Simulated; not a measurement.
# EuGe2C2, HSE06: a self-consistent calculation at fixed positions

Program: an electronic-structure code (development build), plane waves with its own PAW datasets. The cell is a known structure type with other elements put in, then strained and with its atoms displaced. It was generated, and needn't be a real material.

## Input

Lengths are in Å, energies in eV and positions fractional. Keys for the starting density, mixing and convergence are left out.

```yaml
crystal:
  lattice:
    - [2.10133, 3.467005, 0.015097]
    - [-2.028049, 3.424696, -0.040357]
    - [0.096327, -0.025334, 6.934129]
  atoms:
    - { symbol: Eu, position: [0.995578, 0.98001, 0.007864], spin: 7.0 }
    - { symbol: Ge, position: [0.319484, 0.346264, 0.269663] }
    - { symbol: Ge, position: [0.679169, 0.671094, 0.728741] }
    - { symbol: C, position: [0.290463, 0.360062, 0.622553] }
    - { symbol: C, position: [0.621514, 0.708356, 0.347736] }
kpoints:
  mp_grid: { grid: [3, 3, 2], shift: [0, 0, 0] }
magnetization:
  spin_polarized: true
scf:
  occupations: { method: fermi_dirac }
hamiltonian:
  pseudopotentials: { kind: paw }
  xc: hse06
basis:
  ecutwfc: 420
```

## Result

The hybrid ran on the mesh above. Its free energy and density were then corrected to a 5×5×3 mesh, by adding the change that a PBE run showed between the two meshes.

- Free energy: -17854.9074 eV per cell, -3570.9815 eV per atom (its zero depends on the PAW datasets)
- Valence electrons: 53
- k-points at the start of the run: 10
- Spin: collinear
- Total spin moment of the cell: about 7.1 μB

Electrons near each atom are the smooth valence density's integral over a sphere (radii in Å: Eu 1.40, Ge 1.40, C 1.06). The spheres may overlap, only waves up to 11 Å⁻¹ are summed, and the values aren't ionic charges. The spin moments are the program's own, from other spheres that don't overlap.

| Atom | Electrons | Spin moment, μB |
|---|---|---|
| Eu 1 | 14.91 | 6.86 |
| Ge 2 | 12.78 | -0.01 |
| Ge 3 | 12.68 | -0.01 |
| C 4 | 3.19 | -0.02 |
| C 5 | 3.22 | 0.04 |

Long-wave Fourier components of the smooth valence density, as its integral over the cell times exp(-iG·r), in electrons:

| h k l | d, Å | Re | Im |
|---|---|---|---|
| 0 0 1 | 6.932 | 6.87 | -1.19 |
| 1 0 0 | 3.574 | -0.49 | -0.49 |
| 0 1 0 | 3.509 | -2.36 | 2.52 |
| 0 0 2 | 3.466 | -9.87 | -1.46 |
| 1 1 0 | 3.445 | -3.37 | 2.07 |
| 1 0 1 | 3.203 | -2.09 | 1.31 |
| 0 1 -1 | 3.165 | 26.3 | 1.24 |
| 1 0 -1 | 3.151 | 27.3 | 0.53 |
| 0 1 1 | 3.096 | -0.78 | 1.01 |
| 1 1 -1 | 3.095 | -0.50 | 2.69 |
| 1 1 1 | 3.076 | 26.0 | 0.05 |
| 1 0 2 | 2.513 | 16.7 | -1.62 |
| 0 1 -2 | 2.500 | 16.2 | 0.20 |
| 1 0 -2 | 2.464 | 14.4 | 1.35 |

This state isn't known to be the ground state.
